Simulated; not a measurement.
# CsF6Bi, PBE: a self-consistent calculation at fixed positions

Program: an electronic-structure code (development build), plane waves with its own PAW datasets. The cell is disordered. It was generated, and needn't be a real material.

## Input

Lengths are in Å, energies in eV and positions fractional. Keys for the starting density, mixing and convergence are left out.

```yaml
crystal:
  lattice:
    - [4.26972, -1.463839, 0.816943]
    - [0.833359, 6.801163, 0.216748]
    - [-0.35872, 1.008056, 5.522915]
  atoms:
    - { symbol: Cs, position: [0.070746, 0.849573, 0.26793] }
    - { symbol: F, position: [0.817081, 0.63944, 0.83139] }
    - { symbol: F, position: [0.047202, 0.334126, 0.44293] }
    - { symbol: F, position: [0.53521, 0.315363, 0.971736] }
    - { symbol: F, position: [0.063054, 0.423789, 0.092047] }
    - { symbol: F, position: [0.634279, 0.45754, 0.631964] }
    - { symbol: F, position: [0.133753, 0.269082, 0.784371] }
    - { symbol: Bi, position: [0.623922, 0.064541, 0.705382] }
kpoints:
  mp_grid: { grid: [4, 3, 4], shift: [0.0, 0.5, 0.5] }
magnetization:
  spin_polarized: false
scf:
  occupations: { method: fermi_dirac }
  lower_state_search: "off"
hamiltonian:
  pseudopotentials: { kind: paw }
  xc: pbe
basis:
  ecutwfc: 420
```

## Result

- Free energy: -22905.6185 eV per cell, -2863.2023 eV per atom (its zero depends on the PAW datasets)
- Energy extrapolated to zero smearing: -22905.4918 eV per cell
- Valence electrons: 66
- k-points at the start of the run: 24
- Spin: not polarised

Electrons near each atom are the smooth valence density's integral over a sphere (radii in Å: Cs 1.40, F 0.96, Bi 1.40). The spheres may overlap, only waves up to 11 Å⁻¹ are summed, and the values aren't ionic charges.

| Atom | Electrons |
|---|---|
| Cs 1 | 6.66 |
| F 2 | 6.50 |
| F 3 | 6.46 |
| F 4 | 6.48 |
| F 5 | 6.42 |
| F 6 | 6.49 |
| F 7 | 6.48 |
| Bi 8 | 12.37 |

Long-wave Fourier components of the smooth valence density, as the integral over the cell of the density times exp(-iG·r), in electrons:

| h k l | d, Å | Re | Im |
|---|---|---|---|
| 0 1 0 | 6.559 | -8.37 | -17.8 |
| 0 0 1 | 5.482 | 2.20 | 17.4 |
| 0 1 1 | 4.744 | 3.68 | 1.19 |
| 1 0 0 | 4.473 | 5.48 | 8.11 |
| 1 -1 0 | 4.130 | -3.09 | -2.97 |
| 0 1 -1 | 3.818 | -12.4 | -1.36 |
| 1 0 1 | 3.653 | -14.1 | -14.8 |
| 1 1 0 | 3.374 | -12.0 | 2.22 |
| 1 -1 -1 | 3.368 | -0.97 | -7.60 |
| 1 0 -1 | 3.304 | 12.6 | 10.0 |
| 0 2 0 | 3.280 | -0.31 | 9.33 |
| 1 -1 1 | 3.233 | 4.46 | -3.41 |
| 1 1 1 | 3.151 | -5.33 | -0.74 |
| 0 2 1 | 3.130 | 8.69 | 2.42 |

This state isn't known to be the ground state.
